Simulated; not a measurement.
# TbS2Rb, PBE: a self-consistent calculation at fixed positions

Program: an electronic-structure code (development build), plane waves with its own PAW datasets. The cell matches entry 4030797 of the Crystallography Open Database, at 1.008 times its volume per atom.

## Input

Lengths are in Å, energies in eV and positions fractional. Keys for the starting density, mixing and convergence are left out.

```yaml
crystal:
  lattice:
    - [2.045209, 3.542402, 0.0]
    - [-2.045209, 3.542402, 0.0]
    - [-2.045209, 1.180797, 7.644138]
  atoms:
    - { symbol: Tb, position: [0.5, 0.0, 0.5] }
    - { symbol: S, position: [0.2315, 0.537, 0.6945] }
    - { symbol: S, position: [0.7685, 0.463, 0.3055] }
    - { symbol: Rb, position: [0.0, 0.0, 0.0] }
kpoints:
  mp_grid: { grid: [5, 5, 3], shift: [0.0, 0.0, 0.0] }
magnetization:
  spin_polarized: false
scf:
  occupations: { method: fermi_dirac }
  lower_state_search: "off"
hamiltonian:
  pseudopotentials: { kind: paw }
  xc: pbe
basis:
  ecutwfc: 420
```

## Result

- Free energy: -15017.0741 eV per cell, -3754.2685 eV per atom (its zero depends on the PAW datasets)
- Energy extrapolated to zero smearing: -15016.6693 eV per cell
- Valence electrons: 40
- k-points at the start of the run: 24
- Spin: not polarised

Electrons near each atom are the smooth valence density's integral over a sphere (radii in Å: Tb 1.40, S 1.32, Rb 1.40). The spheres may overlap, only waves up to 11 Å⁻¹ are summed, and the values aren't ionic charges.

| Atom | Electrons |
|---|---|
| Tb 1 | 16.80 |
| S 2 | 5.34 |
| S 3 | 5.34 |
| Rb 4 | 7.48 |

Long-wave Fourier components of the smooth valence density, as its integral over the cell times exp(-iG·r), in electrons:

| h k l | d, Å | Re | Im |
|---|---|---|---|
| 0 0 1 | 7.644 | -13.2 | 0.00 |
| 0 0 2 | 3.822 | 13.1 | 0.00 |
| 0 1 1 | 3.501 | -7.08 | 0.00 |
| 1 0 0 | 3.501 | -7.08 | 0.00 |
| 1 1 0 | 3.501 | -7.08 | 0.00 |
| 0 1 0 | 3.385 | 11.1 | 0.00 |
| 1 0 -1 | 3.385 | 11.1 | 0.00 |
| 1 1 1 | 3.385 | 11.1 | 0.00 |
| 0 1 2 | 3.014 | 20.7 | 0.00 |
| 1 0 1 | 3.014 | 20.7 | 0.00 |
| 1 1 -1 | 3.014 | 20.7 | 0.00 |
| 1 1 2 | 2.804 | -4.63 | 0.00 |
| 0 1 -1 | 2.804 | -4.63 | 0.00 |
| 1 0 -2 | 2.804 | -4.63 | 0.00 |

This state isn't known to be the ground state.
